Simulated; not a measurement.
# CdPdF3Zn, BLYP: a self-consistent calculation at fixed positions

Program: an electronic-structure code (development build), plane waves with its own PAW datasets. The cell is a crystal's, with a point defect. It was generated, and needn't be a real material.

## Input

Lengths are in Å, energies in eV and positions fractional. Keys for the starting density, mixing and convergence are left out.

```yaml
crystal:
  lattice:
    - [4.198976, -0.037, -0.015924]
    - [-0.037, 4.138832, -0.022167]
    - [-0.015924, -0.022167, 4.176579]
  atoms:
    - { symbol: Cd, position: [0.489547, 0.491601, 0.512247] }
    - { symbol: Pd, position: [0.013245, 0.005965, 0.005406] }
    - { symbol: F, position: [0.512924, 0.497534, 0.003859] }
    - { symbol: F, position: [0.995341, 0.491976, 0.492311] }
    - { symbol: F, position: [0.503082, 0.995637, 0.500306] }
    - { symbol: Zn, position: [0.191088, 0.471742, 0.062429] }
kpoints:
  mp_grid: { grid: [4, 4, 4], shift: [0.0, 0.0, 0.5] }
magnetization:
  spin_polarized: false
scf:
  occupations: { method: fermi_dirac }
  lower_state_search: "off"
hamiltonian:
  pseudopotentials: { kind: paw }
  xc: blyp
basis:
  ecutwfc: 420
```

## Result

- Free energy: -21007.7526 eV per cell, -3501.2921 eV per atom (its zero depends on the PAW datasets)
- Energy extrapolated to zero smearing: -21007.7305 eV per cell
- Valence electrons: 71
- k-points at the start of the run: 32
- Spin: not polarised

Electrons near each atom are the smooth valence density's integral over a sphere (radii in Å: Cd 1.40, Pd 1.40, F 0.96, Zn 1.40). The spheres may overlap, only waves up to 11 Å⁻¹ are summed, and the values aren't ionic charges.

| Atom | Electrons |
|---|---|
| Cd 1 | 19.32 |
| Pd 2 | 17.49 |
| F 3 | 7.27 |
| F 4 | 6.78 |
| F 5 | 6.74 |
| Zn 6 | 15.17 |

Long-wave Fourier components of the smooth valence density, as its integral over the cell times exp(-iG·r), in electrons:

| h k l | d, Å | Re | Im |
|---|---|---|---|
| 1 0 0 | 4.198 | -4.22 | -10.6 |
| 0 0 1 | 4.176 | 1.16 | -3.43 |
| 0 1 0 | 4.138 | -17.1 | -3.34 |
| 1 -1 0 | 2.974 | 17.9 | 7.69 |
| 1 0 -1 | 2.972 | 25.3 | -4.44 |
| 0 1 -1 | 2.955 | 12.4 | -3.21 |
| 1 0 1 | 2.950 | 19.3 | -9.83 |
| 0 1 1 | 2.924 | 11.2 | 1.03 |
| 1 1 0 | 2.921 | 14.8 | 6.36 |
| 1 -1 1 | 2.425 | 13.9 | 6.48 |
| 1 -1 -1 | 2.420 | 8.44 | 4.13 |
| 1 1 -1 | 2.409 | 6.66 | 1.24 |
| 1 1 1 | 2.379 | 11.0 | 5.39 |
| 2 0 0 | 2.099 | 25.4 | -5.21 |

This state isn't known to be the ground state.
